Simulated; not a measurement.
# Ir2B2Ba, r2SCAN: a self-consistent calculation at fixed positions

Program: an electronic-structure code (development build), plane waves with its own PAW datasets. The cell matches entry 7209455 of the Crystallography Open Database, at 1.023 times its volume per atom.

## Input

Lengths are in Å, energies in eV and positions fractional. Keys for the starting density, mixing and convergence are left out.

```yaml
crystal:
  lattice:
    - [0.0, 3.965384, 0.0]
    - [3.965384, 0.0, 0.0]
    - [1.982692, 1.982692, -5.747539]
  atoms:
    - { symbol: Ir, position: [0.75, 0.25, 0.5] }
    - { symbol: Ir, position: [0.25, 0.75, 0.5] }
    - { symbol: B, position: [0.375, 0.375, 0.25] }
    - { symbol: B, position: [0.625, 0.625, 0.75] }
    - { symbol: Ba, position: [0.0, 0.0, 0.0] }
kpoints:
  mp_grid: { grid: [5, 5, 3], shift: [0.5, 0.5, 0.0] }
magnetization:
  spin_polarized: false
scf:
  occupations: { method: methfessel_paxton, width: 0.2058 }
  lower_state_search: "off"
hamiltonian:
  pseudopotentials: { kind: paw }
  xc: r2scan
basis:
  ecutwfc: 500
```

## Result

- Free energy: -30174.2500 eV per cell, -6034.8500 eV per atom (its zero depends on the PAW datasets)
- Energy extrapolated to zero smearing: -30174.2500 eV per cell
- Valence electrons: 50
- k-points at the start of the run: 24
- Spin: not polarised

Electrons near each atom are the smooth valence density's integral over a sphere (radii in Å: Ir 1.40, B 1.15, Ba 1.40). The spheres may overlap, only waves up to 11 Å⁻¹ are summed, and the values aren't ionic charges.

| Atom | Electrons |
|---|---|
| Ir 1 | 15.86 |
| Ir 2 | 15.86 |
| B 3 | 2.40 |
| B 4 | 2.40 |
| Ba 5 | 7.42 |

Long-wave Fourier components of the smooth valence density, as its integral over the cell times exp(-iG·r), in electrons:

| h k l | d, Å | Re | Im |
|---|---|---|---|
| 0 0 1 | 5.747 | -22.0 | 0.00 |
| 0 1 0 | 3.749 | 2.31 | 0.00 |
| 0 1 1 | 3.749 | 2.31 | 0.00 |
| 1 0 0 | 3.749 | 2.31 | 0.00 |
| 1 0 1 | 3.749 | 2.31 | 0.00 |
| 0 0 2 | 2.874 | 19.6 | 0.00 |
| 1 1 1 | 2.804 | -13.2 | 0.00 |
| 1 -1 0 | 2.804 | -13.2 | 0.00 |
| 0 1 2 | 2.756 | 4.37 | 0.00 |
| 0 1 -1 | 2.756 | 4.36 | 0.00 |
| 1 0 2 | 2.756 | 4.37 | 0.00 |
| 1 0 -1 | 2.756 | 4.36 | 0.00 |
| 1 1 0 | 2.520 | 18.6 | 0.00 |
| 1 1 2 | 2.520 | 18.6 | 0.00 |

This state isn't known to be the ground state.
